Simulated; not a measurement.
# IrO6F2Sr, a composed functional: a self-consistent calculation at fixed positions

Program: an electronic-structure code (development build), plane waves with its own PAW datasets. The cell is a known structure type with other elements put in, at an estimated volume. It was generated, and needn't be a real material.

## Input

Lengths are in Å, energies in eV and positions fractional. Keys for the starting density, mixing and convergence are left out.

```yaml
crystal:
  lattice:
    - [5.242103, 0.0, 0.0]
    - [2.582925, 4.561595, 0.0]
    - [2.582925, 1.505715, 4.30592]
  atoms:
    - { symbol: Ir, position: [0.5, 0.5, 0.5] }
    - { symbol: O, position: [0.7222, 0.7222, 0.2747] }
    - { symbol: O, position: [0.2747, 0.7222, 0.7222] }
    - { symbol: O, position: [0.7222, 0.2747, 0.7222] }
    - { symbol: O, position: [0.2778, 0.2778, 0.7253] }
    - { symbol: O, position: [0.2778, 0.7253, 0.2778] }
    - { symbol: O, position: [0.7253, 0.2778, 0.2778] }
    - { symbol: F, position: [0.2505, 0.2505, 0.2505] }
    - { symbol: F, position: [0.7495, 0.7495, 0.7495] }
    - { symbol: Sr, position: [0.0, 0.0, 0.0] }
kpoints:
  mp_grid: { grid: [3, 3, 3], shift: [0, 0, 0] }
magnetization:
  spin_polarized: false
scf:
  occupations: { method: fermi_dirac }
hamiltonian:
  pseudopotentials: { kind: paw }
  xc: { exchange: pbesol, correlation: pbesol, exx: { coeff: 0.282 } }
basis:
  ecutwfc: 420
```

## Result

The hybrid ran on the mesh above. Its free energy and density were then corrected to a 4×4×4 mesh, by adding the change that a PBEsol run showed between the two meshes.

- Free energy: -20305.3608 eV per cell, -2030.5361 eV per atom (its zero depends on the PAW datasets)
- Valence electrons: 77
- k-points at the start of the run: 6
- Spin: not polarised

Electrons near each atom are the smooth valence density's integral over a sphere (radii in Å: Ir 1.40, O 0.95, F 0.96, Sr 1.40). The spheres may overlap, only waves up to 11 Å⁻¹ are summed, and the values aren't ionic charges.

| Atom | Electrons |
|---|---|
| Ir 1 | 21.08 |
| O 2 | 5.90 |
| O 3 | 5.90 |
| O 4 | 5.90 |
| O 5 | 5.90 |
| O 6 | 5.90 |
| O 7 | 5.90 |
| F 8 | 6.54 |
| F 9 | 6.54 |
| Sr 10 | 9.09 |

Long-wave Fourier components of the smooth valence density, as its integral over the cell times exp(-iG·r), in electrons:

| h k l | d, Å | Re | Im |
|---|---|---|---|
| 0 1 0 | 4.306 | -10.8 | 0.00 |
| 1 0 0 | 4.306 | -10.8 | 0.00 |
| 0 0 1 | 4.306 | -10.8 | 0.00 |
| 1 1 1 | 4.265 | -11.4 | 0.00 |
| 0 1 1 | 3.720 | 15.5 | 0.00 |
| 1 1 0 | 3.720 | 15.5 | 0.00 |
| 1 0 1 | 3.720 | 15.5 | 0.00 |
| 0 1 -1 | 2.640 | 15.2 | 0.00 |
| 1 0 -1 | 2.640 | 15.2 | 0.00 |
| 1 -1 0 | 2.640 | 15.2 | 0.00 |
| 1 2 1 | 2.621 | 15.4 | 0.00 |
| 1 1 2 | 2.621 | 15.4 | 0.00 |
| 2 1 1 | 2.621 | 15.4 | 0.00 |
| 1 1 -1 | 2.251 | -2.49 | 0.00 |

This state isn't known to be the ground state.
